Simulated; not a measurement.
# O4K2F2S2, PBE: a self-consistent calculation at fixed positions

Program: an electronic-structure code (development build), plane waves with its own PAW datasets. The cell is strained, with displaced atoms. It was generated, and needn't be a real material.

## Input

Lengths are in Å, energies in eV and positions fractional. Keys for the starting density, mixing and convergence are left out.

```yaml
crystal:
  lattice:
    - [6.999144, -0.037107, 0.017033]
    - [-0.030183, 5.685683, -0.012621]
    - [-1.415223, -0.002328, 4.490319]
  atoms:
    - { symbol: O, position: [0.678197, 0.043951, 0.327071] }
    - { symbol: O, position: [0.306997, 0.539745, 0.665731] }
    - { symbol: O, position: [0.299555, 0.970888, 0.675109] }
    - { symbol: O, position: [0.687338, 0.45756, 0.31508] }
    - { symbol: K, position: [0.287968, 0.248237, 0.155309] }
    - { symbol: K, position: [0.713773, 0.745632, 0.84114] }
    - { symbol: F, position: [0.894904, 0.242873, 0.789667] }
    - { symbol: F, position: [0.113239, 0.769757, 0.21538] }
    - { symbol: S, position: [0.832269, 0.256802, 0.444991] }
    - { symbol: S, position: [0.16823, 0.750713, 0.560719] }
kpoints:
  mp_grid: { grid: [3, 3, 4], shift: [0.0, 0.0, 0.0] }
magnetization:
  spin_polarized: false
scf:
  occupations: { method: gaussian, width: 0.0119 }
  lower_state_search: "off"
hamiltonian:
  pseudopotentials: { kind: paw }
  xc: pbe
basis:
  ecutwfc: 420
```

## Result

- Free energy: -8766.9260 eV per cell, -876.6926 eV per atom (its zero depends on the PAW datasets)
- Energy extrapolated to zero smearing: -8766.9260 eV per cell
- Valence electrons: 68
- k-points at the start of the run: 19
- Spin: not polarised

Electrons near each atom are the smooth valence density's integral over a sphere (radii in Å: O 0.95, K 1.40, F 0.96, S 1.32). The spheres may overlap, only waves up to 11 Å⁻¹ are summed, and the values aren't ionic charges.

| Atom | Electrons |
|---|---|
| O 1 | 5.74 |
| O 2 | 5.81 |
| O 3 | 5.81 |
| O 4 | 5.81 |
| K 5 | 7.82 |
| K 6 | 7.81 |
| F 7 | 6.84 |
| F 8 | 6.84 |
| S 9 | 7.82 |
| S 10 | 8.00 |

Long-wave Fourier components of the smooth valence density, as its integral over the cell times exp(-iG·r), in electrons:

| h k l | d, Å | Re | Im |
|---|---|---|---|
| 1 0 0 | 6.680 | 2.96 | -0.62 |
| 0 1 0 | 5.685 | 0.92 | -0.64 |
| 0 0 1 | 4.494 | -6.84 | -0.13 |
| 1 0 -1 | 4.383 | -1.24 | -0.59 |
| 1 -1 0 | 4.354 | -5.43 | -1.25 |
| 1 1 0 | 4.305 | 6.74 | -0.72 |
| 0 1 -1 | 3.533 | 5.07 | 0.07 |
| 0 1 1 | 3.518 | -4.66 | -0.38 |
| 1 -1 -1 | 3.477 | 23.1 | -0.89 |
| 1 1 -1 | 3.466 | -21.3 | -0.10 |
| 2 0 0 | 3.340 | -24.0 | -1.24 |
| 1 0 1 | 3.300 | 2.82 | 1.48 |
| 2 0 -1 | 3.172 | 19.7 | 0.87 |
| 2 -1 0 | 2.894 | -15.2 | -0.51 |

This state isn't known to be the ground state.
